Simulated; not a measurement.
# Bi2K2F12, r2SCAN: a self-consistent calculation at fixed positions

Program: an electronic-structure code (development build), plane waves with its own PAW datasets. The cell is strained, with displaced atoms. It was generated, and needn't be a real material.

## Input

Lengths are in Å, energies in eV and positions fractional. Keys for the starting density, mixing and convergence are left out.

```yaml
crystal:
  lattice:
    - [5.279149, 0.012663, 0.000133]
    - [0.012663, 5.279684, -0.010399]
    - [0.000255, -0.019955, 10.137135]
  atoms:
    - { symbol: Bi, position: [0.002062, 0.001576, 0.20847] }
    - { symbol: Bi, position: [0.02869, 0.012491, 0.745306] }
    - { symbol: K, position: [0.484558, 0.520652, 0.997288] }
    - { symbol: K, position: [0.493951, 0.472296, 0.49075] }
    - { symbol: F, position: [0.281094, 0.722276, 0.267253] }
    - { symbol: F, position: [0.681651, 0.731503, 0.728482] }
    - { symbol: F, position: [0.679354, 0.260108, 0.271158] }
    - { symbol: F, position: [0.317652, 0.288458, 0.729526] }
    - { symbol: F, position: [0.249599, 0.131873, 0.114962] }
    - { symbol: F, position: [0.103671, 0.708832, 0.886006] }
    - { symbol: F, position: [0.709398, 0.875921, 0.116786] }
    - { symbol: F, position: [0.872407, 0.271857, 0.87303] }
    - { symbol: F, position: [0.721398, 0.069675, 0.573205] }
    - { symbol: F, position: [0.856606, 0.711064, 0.394832] }
    - { symbol: F, position: [0.284037, 0.873978, 0.618188] }
    - { symbol: F, position: [0.104897, 0.236237, 0.412674] }
kpoints:
  mp_grid: { grid: [4, 4, 2], shift: [0.5, 0.5, 0.0] }
magnetization:
  spin_polarized: false
scf:
  occupations: { method: fermi_dirac }
  lower_state_search: "off"
hamiltonian:
  pseudopotentials: { kind: paw }
  xc: r2scan
basis:
  ecutwfc: 500
```

## Result

- Free energy: -37619.2603 eV per cell, -2351.2038 eV per atom (its zero depends on the PAW datasets)
- Energy extrapolated to zero smearing: -37619.1696 eV per cell
- Valence electrons: 132
- k-points at the start of the run: 16
- Spin: not polarised

Electrons near each atom are the smooth valence density's integral over a sphere (radii in Å: Bi 1.40, K 1.40, F 0.96). The spheres may overlap, only waves up to 11 Å⁻¹ are summed, and the values aren't ionic charges.

| Atom | Electrons |
|---|---|
| Bi 1 | 13.21 |
| Bi 2 | 12.66 |
| K 3 | 7.82 |
| K 4 | 7.85 |
| F 5 | 6.63 |
| F 6 | 6.58 |
| F 7 | 6.61 |
| F 8 | 6.65 |
| F 9 | 6.87 |
| F 10 | 6.66 |
| F 11 | 6.75 |
| F 12 | 6.68 |
| F 13 | 6.55 |
| F 14 | 6.54 |
| F 15 | 6.67 |
| F 16 | 6.56 |

Long-wave Fourier components of the smooth valence density, as its integral over the cell times exp(-iG·r), in electrons:

| h k l | d, Å | Re | Im |
|---|---|---|---|
| 0 0 1 | 10.137 | -2.94 | 0.29 |
| 0 1 0 | 5.280 | 20.7 | 0.17 |
| 1 0 0 | 5.279 | 13.6 | -1.81 |
| 0 0 2 | 5.069 | -20.9 | -4.64 |
| 0 1 -1 | 4.690 | 0.43 | 3.38 |
| 1 0 1 | 4.682 | 6.89 | -1.79 |
| 1 0 -1 | 4.682 | 1.01 | -2.33 |
| 0 1 1 | 4.675 | -0.76 | 0.37 |
| 1 1 0 | 3.742 | 24.3 | -0.65 |
| 1 -1 0 | 3.724 | 28.0 | 1.92 |
| 0 1 -2 | 3.664 | -23.3 | 24.6 |
| 1 0 2 | 3.656 | -20.9 | 18.1 |
| 1 0 -2 | 3.656 | -14.0 | -11.6 |
| 0 1 2 | 3.649 | -18.6 | -26.9 |

This state isn't known to be the ground state.
